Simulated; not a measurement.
# Si2ONa2Pb2, PBE: a self-consistent calculation at fixed positions

Program: an electronic-structure code (development build), plane waves with its own PAW datasets. The cell is a known structure type with other elements put in, at an estimated volume. It was generated, and needn't be a real material.

## Input

Lengths are in Å, energies in eV and positions fractional. Keys for the starting density, mixing and convergence are left out.

```yaml
crystal:
  lattice:
    - [2.622977, 4.543127, 0.0]
    - [-2.622977, 4.543127, 0.0]
    - [0.0, 0.0, 7.072255]
  atoms:
    - { symbol: Si, position: [0.0, 0.0, 0.28] }
    - { symbol: Si, position: [0.0, 0.0, 0.72] }
    - { symbol: O, position: [0.0, 0.0, 0.5] }
    - { symbol: Na, position: [0.3333, 0.3334, 0.5] }
    - { symbol: Na, position: [0.6667, 0.6666, 0.5] }
    - { symbol: Pb, position: [0.3333, 0.3334, 0.0] }
    - { symbol: Pb, position: [0.6667, 0.6666, 0.0] }
kpoints:
  mp_grid: { grid: [4, 4, 3], shift: [0.0, 0.0, 0.5] }
magnetization:
  spin_polarized: false
scf:
  occupations: { method: fermi_dirac }
  lower_state_search: "off"
hamiltonian:
  pseudopotentials: { kind: paw }
  xc: pbe
basis:
  ecutwfc: 420
```

## Result

- Free energy: -28621.8047 eV per cell, -4088.8292 eV per atom (its zero depends on the PAW datasets)
- Energy extrapolated to zero smearing: -28621.7336 eV per cell
- Valence electrons: 60
- k-points at the start of the run: 14
- Spin: not polarised

Electrons near each atom are the smooth valence density's integral over a sphere (radii in Å: Si 1.40, O 0.95, Na 1.40, Pb 1.40). The spheres may overlap, only waves up to 11 Å⁻¹ are summed, and the values aren't ionic charges.

| Atom | Electrons |
|---|---|
| Si 1 | 4.26 |
| Si 2 | 4.26 |
| O 3 | 6.05 |
| Na 4 | 8.25 |
| Na 5 | 8.25 |
| Pb 6 | 11.98 |
| Pb 7 | 11.98 |

Long-wave Fourier components of the smooth valence density, as its integral over the cell times exp(-iG·r), in electrons:

| h k l | d, Å | Re | Im |
|---|---|---|---|
| 0 0 1 | 7.072 | 1.25 | 0.00 |
| 0 1 0 | 4.543 | -8.15 | 0.00 |
| 1 0 0 | 4.543 | -8.14 | 0.00 |
| 1 1 0 | 4.543 | -8.14 | 0.00 |
| 0 1 1 | 3.822 | -7.58 | 0.00 |
| 0 1 -1 | 3.822 | -7.58 | 0.00 |
| 1 0 1 | 3.822 | -7.58 | 0.00 |
| 1 0 -1 | 3.822 | -7.58 | 0.00 |
| 1 1 1 | 3.822 | -7.58 | 0.00 |
| 1 1 -1 | 3.822 | -7.58 | 0.00 |
| 0 0 2 | 3.536 | 32.9 | 0.00 |
| 0 1 2 | 2.791 | -10.6 | 0.00 |
| 0 1 -2 | 2.791 | -10.6 | 0.00 |
| 1 0 2 | 2.791 | -10.6 | 0.00 |

This state isn't known to be the ground state.
